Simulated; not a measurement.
# Sb2Rh2Mn2, a composed functional: a self-consistent calculation at fixed positions

Program: an electronic-structure code (development build), plane waves with its own PAW datasets. The cell is strained, with displaced atoms. It was generated, and needn't be a real material.

## Input

Lengths are in Å, energies in eV and positions fractional. Keys for the starting density, mixing and convergence are left out.

```yaml
crystal:
  lattice:
    - [-2.94463, -0.019296, 3.061556]
    - [3.039185, -0.042368, 3.156111]
    - [-0.023072, 5.911587, -0.061664]
  atoms:
    - { symbol: Sb, position: [0.943942, 0.033145, 0.978615] }
    - { symbol: Sb, position: [0.437257, 0.464308, 0.486659] }
    - { symbol: Rh, position: [0.021538, 0.494418, 0.272644], spin: 1.0 }
    - { symbol: Rh, position: [0.515555, 0.983346, 0.732481], spin: -1.0 }
    - { symbol: Mn, position: [0.959729, 0.984486, 0.474466], spin: 4.5 }
    - { symbol: Mn, position: [0.494908, 0.524047, 0.979532], spin: -4.5 }
kpoints:
  mp_grid: { grid: [3, 3, 2], shift: [0, 0, 0] }
magnetization:
  spin_polarized: true
scf:
  occupations: { method: fermi_dirac }
hamiltonian:
  pseudopotentials: { kind: paw }
  xc: { exchange: pbe, correlation: pbe, exx: { coeff: 0.246 } }
basis:
  ecutwfc: 420
```

## Result

The hybrid ran on the mesh above. Its free energy and density were then corrected to a 4×4×3 mesh, by adding the change that a PBE run showed between the two meshes.

- Free energy: -33581.5965 eV per cell, -5596.9327 eV per atom (its zero depends on the PAW datasets)
- Valence electrons: 94
- k-points at the start of the run: 10
- Spin: collinear
- Total spin moment of the cell: about -7.3 μB

Electrons near each atom are the smooth valence density's integral over a sphere (radii in Å: Sb 1.40, Rh 1.40, Mn 1.40). The spheres may overlap, only waves up to 11 Å⁻¹ are summed, and the values aren't ionic charges. The spin moments are the program's own, from other spheres that don't overlap.

| Atom | Electrons | Spin moment, μB |
|---|---|---|
| Sb 1 | 13.35 | 0.10 |
| Sb 2 | 13.61 | 0.06 |
| Rh 3 | 16.91 | 0.03 |
| Rh 4 | 16.79 | 0.05 |
| Mn 5 | 14.35 | -3.96 |
| Mn 6 | 14.13 | -4.16 |

Long-wave Fourier components of the smooth valence density, as its integral over the cell times exp(-iG·r), in electrons:

| h k l | d, Å | Re | Im |
|---|---|---|---|
| 0 0 1 | 5.911 | -3.82 | 0.28 |
| 0 1 0 | 4.378 | 0.08 | -0.86 |
| 1 0 0 | 4.245 | -0.24 | 1.72 |
| 0 1 -1 | 3.551 | -0.59 | -22.3 |
| 0 1 1 | 3.485 | -3.94 | 23.4 |
| 1 0 -1 | 3.462 | -0.76 | 28.9 |
| 1 0 1 | 3.434 | -7.09 | -20.6 |
| 1 1 0 | 3.107 | 14.7 | 10.1 |
| 1 -1 0 | 2.991 | 15.4 | 13.7 |
| 0 0 2 | 2.955 | 16.0 | 10.3 |
| 1 1 -1 | 2.773 | 2.50 | -8.48 |
| 1 1 1 | 2.728 | 6.37 | -7.93 |
| 1 -1 1 | 2.676 | 0.54 | 2.63 |
| 1 -1 -1 | 2.661 | 1.95 | 2.67 |

This state isn't known to be the ground state.
